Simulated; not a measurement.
# O4K2Cu2, r2SCAN: a self-consistent calculation at fixed positions

Program: an electronic-structure code (development build), plane waves with its own PAW datasets. The cell is a known structure type with other elements put in, then strained and with its atoms displaced. It was generated, and needn't be a real material.

## Input

Lengths are in Å, energies in eV and positions fractional. Keys for the starting density, mixing and convergence are left out.

```yaml
crystal:
  lattice:
    - [4.922243, -0.0005, -0.001008]
    - [-0.0005, 4.922053, 0.000243]
    - [-0.001562, 0.000376, 7.628257]
  atoms:
    - { symbol: O, position: [0.122818, 0.496705, 0.500531] }
    - { symbol: O, position: [0.497738, 0.116715, 0.004992] }
    - { symbol: O, position: [0.877504, 0.49862, 0.497164] }
    - { symbol: O, position: [0.497993, 0.872479, 0.998082] }
    - { symbol: K, position: [0.993111, 0.999784, 0.24814] }
    - { symbol: K, position: [0.001499, 0.998979, 0.752031] }
    - { symbol: Cu, position: [0.499269, 0.505289, 0.999391] }
    - { symbol: Cu, position: [0.496771, 0.501871, 0.500691] }
kpoints:
  mp_grid: { grid: [4, 4, 3], shift: [0.5, 0.5, 0.0] }
magnetization:
  spin_polarized: false
scf:
  occupations: { method: fermi_dirac, width: 0.0112 }
  lower_state_search: "off"
hamiltonian:
  pseudopotentials: { kind: paw }
  xc: r2scan
basis:
  ecutwfc: 500
```

## Result

- Free energy: -18610.3618 eV per cell, -2326.2952 eV per atom (its zero depends on the PAW datasets)
- Energy extrapolated to zero smearing: -18610.3618 eV per cell
- Valence electrons: 80
- k-points at the start of the run: 24
- Spin: not polarised

Electrons near each atom are the smooth valence density's integral over a sphere (radii in Å: O 0.95, K 1.40, Cu 1.40). The spheres may overlap, only waves up to 11 Å⁻¹ are summed, and the values aren't ionic charges.

| Atom | Electrons |
|---|---|
| O 1 | 6.21 |
| O 2 | 6.20 |
| O 3 | 6.20 |
| O 4 | 6.23 |
| K 5 | 7.73 |
| K 6 | 7.73 |
| Cu 7 | 18.68 |
| Cu 8 | 18.67 |

Long-wave Fourier components of the smooth valence density, as the integral over the cell of the density times exp(-iG·r), in electrons:

| h k l | d, Å | Re | Im |
|---|---|---|---|
| 0 0 1 | 7.628 | 0.19 | -0.05 |
| 1 0 0 | 4.922 | -23.4 | -0.34 |
| 0 1 0 | 4.922 | -23.4 | 0.92 |
| 1 0 -1 | 4.137 | -17.9 | 0.22 |
| 0 1 1 | 4.136 | 17.6 | 0.61 |
| 0 1 -1 | 4.136 | 18.0 | 0.89 |
| 1 0 1 | 4.135 | -17.0 | 0.04 |
| 0 0 2 | 3.814 | 39.6 | -0.05 |
| 1 -1 0 | 3.481 | 28.6 | 1.48 |
| 1 1 0 | 3.480 | 28.5 | -0.50 |
| 1 -1 -1 | 3.167 | -0.01 | -0.13 |
| 1 1 -1 | 3.167 | -0.18 | -1.01 |
| 1 -1 1 | 3.166 | 0.15 | 0.35 |
| 1 1 1 | 3.166 | 0.47 | -0.52 |

This state isn't known to be the ground state.
